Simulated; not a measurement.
# Ag3Nd3Ge3, PBE: a self-consistent calculation at fixed positions

Program: an electronic-structure code (development build), plane waves with its own PAW datasets. The cell is a known structure type with other elements put in, at an estimated volume. It was generated, and needn't be a real material.

## Input

Lengths are in Å, energies in eV and positions fractional. Keys for the starting density, mixing and convergence are left out.

```yaml
crystal:
  lattice:
    - [3.61227261, 6.25663527, 0.0]
    - [-3.61227261, 6.25663527, 0.0]
    - [0.0, 0.0, 4.2711544]
  atoms:
    - { symbol: Ag, position: [0.3333, 0.3334, 0.5], spin: 0.0 }
    - { symbol: Ag, position: [0.6667, 0.6666, 0.5], spin: 0.0 }
    - { symbol: Ag, position: [0.0, 0.0, 0.0], spin: 0.0 }
    - { symbol: Nd, position: [0.5845, 0.4155, 0.0], spin: 3.0 }
    - { symbol: Nd, position: [0.4155, 0.0, 0.0], spin: 3.0 }
    - { symbol: Nd, position: [0.0, 0.5845, 0.0], spin: 3.0 }
    - { symbol: Ge, position: [0.2471, 0.7529, 0.5], spin: 0.0 }
    - { symbol: Ge, position: [0.7529, 0.0, 0.5], spin: 0.0 }
    - { symbol: Ge, position: [0.0, 0.2471, 0.5], spin: 0.0 }
kpoints:
  mp_grid: { grid: [3, 3, 4], shift: [0.0, 0.0, 0.5] }
magnetization:
  spin_polarized: true
scf:
  occupations: { method: fermi_dirac }
hamiltonian:
  pseudopotentials: { kind: paw }
  xc: pbe
basis:
  ecutwfc: 420
```

## Result

- Free energy: -57652.8547 eV per cell, -6405.8727 eV per atom (its zero depends on the PAW datasets)
- Energy extrapolated to zero smearing: -57652.5912 eV per cell
- Valence electrons: 141
- k-points at the start of the run: 18 (the crystal's symmetry wasn't imposed)
- Spin: collinear
- Total spin moment of the cell: about 10.6 μB

Electrons near each atom are the smooth valence density's integral over a sphere (radii in Å: Ag 1.40, Nd 1.40, Ge 1.40). The spheres may overlap, only waves up to 11 Å⁻¹ are summed, and the values aren't ionic charges. The spin moments are the program's own, from other spheres that don't overlap.

| Atom | Electrons | Spin moment, μB |
|---|---|---|
| Ag 1 | 18.22 | 0.01 |
| Ag 2 | 18.22 | 0.01 |
| Ag 3 | 18.16 | 0.00 |
| Nd 4 | 11.59 | 3.32 |
| Nd 5 | 11.60 | 3.34 |
| Nd 6 | 11.60 | 3.34 |
| Ge 7 | 12.88 | -0.04 |
| Ge 8 | 12.88 | -0.03 |
| Ge 9 | 12.88 | -0.03 |

Long-wave Fourier components of the smooth valence density, as the integral over the cell of the density times exp(-iG·r), in electrons:

| h k l | d, Å | Re | Im |
|---|---|---|---|
| 0 1 0 | 6.257 | 4.82 | 0.00 |
| 1 0 0 | 6.257 | 4.84 | 0.00 |
| 1 1 0 | 6.257 | 4.83 | 0.00 |
| 0 0 1 | 4.271 | -21.7 | 0.00 |
| 1 -1 0 | 3.612 | 22.3 | 5.74 |
| 1 2 0 | 3.612 | 22.3 | 5.75 |
| 2 1 0 | 3.612 | 22.3 | -5.75 |
| 0 1 1 | 3.528 | 11.4 | 0.00 |
| 0 1 -1 | 3.528 | 11.4 | 0.00 |
| 1 0 1 | 3.528 | 11.4 | 0.00 |
| 1 0 -1 | 3.528 | 11.4 | 0.00 |
| 1 1 1 | 3.528 | 11.4 | 0.00 |
| 1 1 -1 | 3.528 | 11.4 | 0.00 |
| 0 2 0 | 3.128 | 3.68 | 0.00 |

This state isn't known to be the ground state. An open f shell has many self-consistent states, and a run often ends in a higher one.
